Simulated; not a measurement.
# Ho2Si4Co2, PBE +U: a self-consistent calculation at fixed positions

Program: an electronic-structure code (development build), plane waves with its own PAW datasets. The cell matches entry 1541019 of the Crystallography Open Database, at 1.037 times its volume per atom.

## Input

Lengths are in Å, energies in eV and positions fractional. Keys for the starting density, mixing and convergence are left out.

```yaml
crystal:
  lattice:
    - [1.99023249, 8.12492675, 0.0]
    - [1.99023249, -8.12492675, 0.0]
    - [0.0, 0.0, -3.94199661]
  atoms:
    - { symbol: Ho, position: [0.108, 0.892, 0.75], spin: 4.0 }
    - { symbol: Ho, position: [0.892, 0.108, 0.25], spin: -4.0 }
    - { symbol: Si, position: [0.2534, 0.7466, 0.25], spin: 0.0 }
    - { symbol: Si, position: [0.7466, 0.2534, 0.75], spin: 0.0 }
    - { symbol: Si, position: [0.4581, 0.5419, 0.75], spin: 0.0 }
    - { symbol: Si, position: [0.5419, 0.4581, 0.25], spin: 0.0 }
    - { symbol: Co, position: [0.6801, 0.3199, 0.25], spin: 3.0 }
    - { symbol: Co, position: [0.3199, 0.6801, 0.75], spin: -3.0 }
kpoints:
  mp_grid: { grid: [5, 5, 5], shift: [0.5, 0.5, 0.0] }
magnetization:
  spin_polarized: true
scf:
  occupations: { method: fermi_dirac }
hamiltonian:
  pseudopotentials: { kind: paw }
  xc: pbe
  hubbard:
    projectors: all-electron-ortho-atomic
    sites:
      - { species: Co, l: d, u_eff: 2.21 }
      - { species: Ho, l: f, u_eff: 2.93 }
basis:
  ecutwfc: 420
```

## Result

- Free energy: -35435.8477 eV per cell, -4429.4810 eV per atom (its zero depends on the PAW datasets)
- Energy extrapolated to zero smearing: -35435.7661 eV per cell
- Valence electrons: 92
- k-points at the start of the run: 63 (the crystal's symmetry wasn't imposed)
- Spin: collinear
- Total spin moment of the cell: about 0.0 μB

Electrons near each atom are the smooth valence density's integral over a sphere (radii in Å: Ho 1.40, Si 1.40, Co 1.39). The spheres may overlap, only waves up to 11 Å⁻¹ are summed, and the values aren't ionic charges. The spin moments are the program's own, from other spheres that don't overlap.

| Atom | Electrons | Spin moment, μB |
|---|---|---|
| Ho 1 | 18.87 | 3.95 |
| Ho 2 | 18.87 | -3.95 |
| Si 3 | 3.84 | 0.00 |
| Si 4 | 3.84 | 0.00 |
| Si 5 | 3.63 | 0.00 |
| Si 6 | 3.63 | 0.00 |
| Co 7 | 17.40 | 0.05 |
| Co 8 | 17.40 | -0.05 |

Long-wave Fourier components of the smooth valence density, as its integral over the cell times exp(-iG·r), in electrons:

| h k l | d, Å | Re | Im |
|---|---|---|---|
| 1 -1 0 | 8.125 | -13.4 | 0.00 |
| 2 -2 0 | 4.062 | -28.5 | 0.00 |
| 0 1 0 | 3.866 | 8.54 | 0.00 |
| 1 0 0 | 3.866 | 8.54 | 0.00 |
| 1 -1 1 | 3.547 | 6.47 | 0.00 |
| 1 -1 -1 | 3.547 | -6.47 | 0.00 |
| 1 -2 0 | 3.208 | 11.2 | 0.00 |
| 2 -1 0 | 3.208 | 11.2 | 0.00 |
| 2 -2 1 | 2.829 | 33.0 | 0.00 |
| 2 -2 -1 | 2.829 | -33.0 | 0.00 |
| 0 1 1 | 2.760 | -36.5 | 0.00 |
| 0 1 -1 | 2.760 | 36.5 | 0.00 |
| 1 0 1 | 2.760 | 36.5 | 0.00 |
| 1 0 -1 | 2.760 | -36.5 | 0.00 |

This state isn't known to be the ground state. An open f shell has many self-consistent states, and a run often ends in a higher one.
